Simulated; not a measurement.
# Os2O4, PBE +U: a self-consistent calculation at fixed positions

Program: an electronic-structure code (development build), plane waves with its own PAW datasets. The cell is a known structure type with other elements put in, at an estimated volume. It was generated, and needn't be a real material.

## Input

Lengths are in Å, energies in eV and positions fractional. Keys for the starting density, mixing and convergence are left out.

```yaml
crystal:
  lattice:
    - [4.54240203, 0.0, 0.0]
    - [0.0, 4.54240203, 0.0]
    - [0.0, 0.0, 2.98595559]
  atoms:
    - { symbol: Os, position: [0.0, 0.0, 0.0], spin: 4.0 }
    - { symbol: Os, position: [0.5, 0.5, 0.5], spin: 4.0 }
    - { symbol: O, position: [0.304, 0.304, 0.0] }
    - { symbol: O, position: [0.696, 0.696, 0.0] }
    - { symbol: O, position: [0.804, 0.196, 0.5] }
    - { symbol: O, position: [0.196, 0.804, 0.5] }
kpoints:
  mp_grid: { grid: [4, 4, 6], shift: [0.0, 0.0, 0.0] }
magnetization:
  spin_polarized: true
scf:
  occupations: { method: fermi_dirac, width: 0.0413 }
hamiltonian:
  pseudopotentials: { kind: paw }
  xc: pbe
  hubbard:
    projectors: all-electron-ortho-atomic
    sites: [{ species: Os, l: d, u_eff: 3.16 }]
basis:
  ecutwfc: 420
```

## Result

- Free energy: -25028.1242 eV per cell, -4171.3540 eV per atom (its zero depends on the PAW datasets)
- Energy extrapolated to zero smearing: -25028.1230 eV per cell
- Valence electrons: 56
- k-points at the start of the run: 52 (the crystal's symmetry wasn't imposed)
- Spin: collinear
- Total spin moment of the cell: about 0.0 μB

Electrons near each atom are the smooth valence density's integral over a sphere (radii in Å: Os 1.40, O 0.95). The spheres may overlap, only waves up to 11 Å⁻¹ are summed, and the values aren't ionic charges. The spin moments are the program's own, from other spheres that don't overlap.

| Atom | Electrons | Spin moment, μB |
|---|---|---|
| Os 1 | 15.71 | 0.81 |
| Os 2 | 15.71 | -0.81 |
| O 3 | 5.88 | -0.02 |
| O 4 | 5.88 | -0.02 |
| O 5 | 5.88 | 0.02 |
| O 6 | 5.88 | 0.02 |

Long-wave Fourier components of the smooth valence density, as its integral over the cell times exp(-iG·r), in electrons:

| h k l | d, Å | Re | Im |
|---|---|---|---|
| 1 1 0 | 3.212 | 21.1 | 0.00 |
| 1 -1 0 | 3.212 | 21.1 | 0.00 |
| 0 1 1 | 2.495 | 9.41 | 0.00 |
| 0 1 -1 | 2.495 | 9.41 | 0.00 |
| 1 0 1 | 2.495 | 9.41 | 0.00 |
| 1 0 -1 | 2.495 | 9.41 | 0.00 |
| 0 2 0 | 2.271 | 1.88 | 0.00 |
| 2 0 0 | 2.271 | 1.88 | 0.00 |
| 1 1 1 | 2.187 | -11.9 | 0.00 |
| 1 1 -1 | 2.187 | -11.9 | 0.00 |
| 1 -1 1 | 2.187 | 11.9 | 0.00 |
| 1 -1 -1 | 2.187 | 11.9 | 0.00 |
| 1 2 0 | 2.031 | 7.52 | 0.00 |
| 1 -2 0 | 2.031 | -7.52 | 0.00 |

This state isn't known to be the ground state.
